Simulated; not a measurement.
# SrBi2O6, a composed functional: a self-consistent calculation at fixed positions

Program: an electronic-structure code (development build), plane waves with its own PAW datasets. The cell is disordered. It was generated, and needn't be a real material.

## Input

Lengths are in Å, energies in eV and positions fractional. Keys for the starting density, mixing and convergence are left out.

```yaml
crystal:
  lattice:
    - [4.525652, 1.127166, -0.209816]
    - [-0.423578, 5.170477, 0.171349]
    - [-0.759223, 0.507509, 6.041287]
  atoms:
    - { symbol: Sr, position: [0.582867, 0.957259, 0.330483] }
    - { symbol: Bi, position: [0.01924, 0.391508, 0.376195] }
    - { symbol: Bi, position: [0.219088, 0.719163, 0.721448] }
    - { symbol: O, position: [0.878717, 0.137608, 0.723143] }
    - { symbol: O, position: [0.523694, 0.46359, 0.076647] }
    - { symbol: O, position: [0.151891, 0.729243, 0.110185] }
    - { symbol: O, position: [0.979342, 0.098015, 0.054077] }
    - { symbol: O, position: [0.710529, 0.507625, 0.660202] }
    - { symbol: O, position: [0.850586, 0.575025, 0.955712] }
kpoints:
  mp_grid: { grid: [4, 4, 3], shift: [0.0, 0.5, 0.0] }
magnetization:
  spin_polarized: false
scf:
  occupations: { method: fermi_dirac }
  lower_state_search: "off"
hamiltonian:
  pseudopotentials: { kind: paw }
  xc: { exchange: { slater: 0.48, pbe: 0.52 }, correlation: vwn5 }
basis:
  ecutwfc: 420
```

## Result

- Free energy: -31495.6027 eV per cell, -3499.5114 eV per atom (its zero depends on the PAW datasets)
- Energy extrapolated to zero smearing: -31495.4974 eV per cell
- Valence electrons: 76
- k-points at the start of the run: 24
- Spin: not polarised

Electrons near each atom are the smooth valence density's integral over a sphere (radii in Å: Sr 1.40, Bi 1.40, O 0.95). The spheres may overlap, only waves up to 11 Å⁻¹ are summed, and the values aren't ionic charges.

| Atom | Electrons |
|---|---|
| Sr 1 | 8.04 |
| Bi 2 | 12.75 |
| Bi 3 | 12.65 |
| O 4 | 5.37 |
| O 5 | 5.38 |
| O 6 | 5.39 |
| O 7 | 5.31 |
| O 8 | 5.43 |
| O 9 | 5.33 |

Long-wave Fourier components of the smooth valence density, as its integral over the cell times exp(-iG·r), in electrons:

| h k l | d, Å | Re | Im |
|---|---|---|---|
| 0 0 1 | 5.975 | 1.23 | 0.43 |
| 0 1 0 | 5.064 | -12.5 | 5.37 |
| 1 0 0 | 4.543 | 15.7 | 1.57 |
| 0 1 1 | 4.191 | -8.36 | 2.19 |
| 1 0 -1 | 3.951 | -0.14 | -1.77 |
| 1 1 0 | 3.735 | 9.54 | -6.08 |
| 0 1 -1 | 3.602 | 7.25 | 6.61 |
| 1 0 1 | 3.354 | 0.61 | 1.47 |
| 1 1 -1 | 3.205 | 10.3 | -12.0 |
| 1 1 1 | 3.131 | 12.0 | 18.1 |
| 1 -1 0 | 3.112 | -13.1 | 4.48 |
| 1 -1 -1 | 3.032 | 3.14 | -7.60 |
| 0 0 2 | 2.987 | -5.22 | -4.89 |
| 0 1 2 | 2.764 | 1.28 | -3.47 |

This state isn't known to be the ground state.
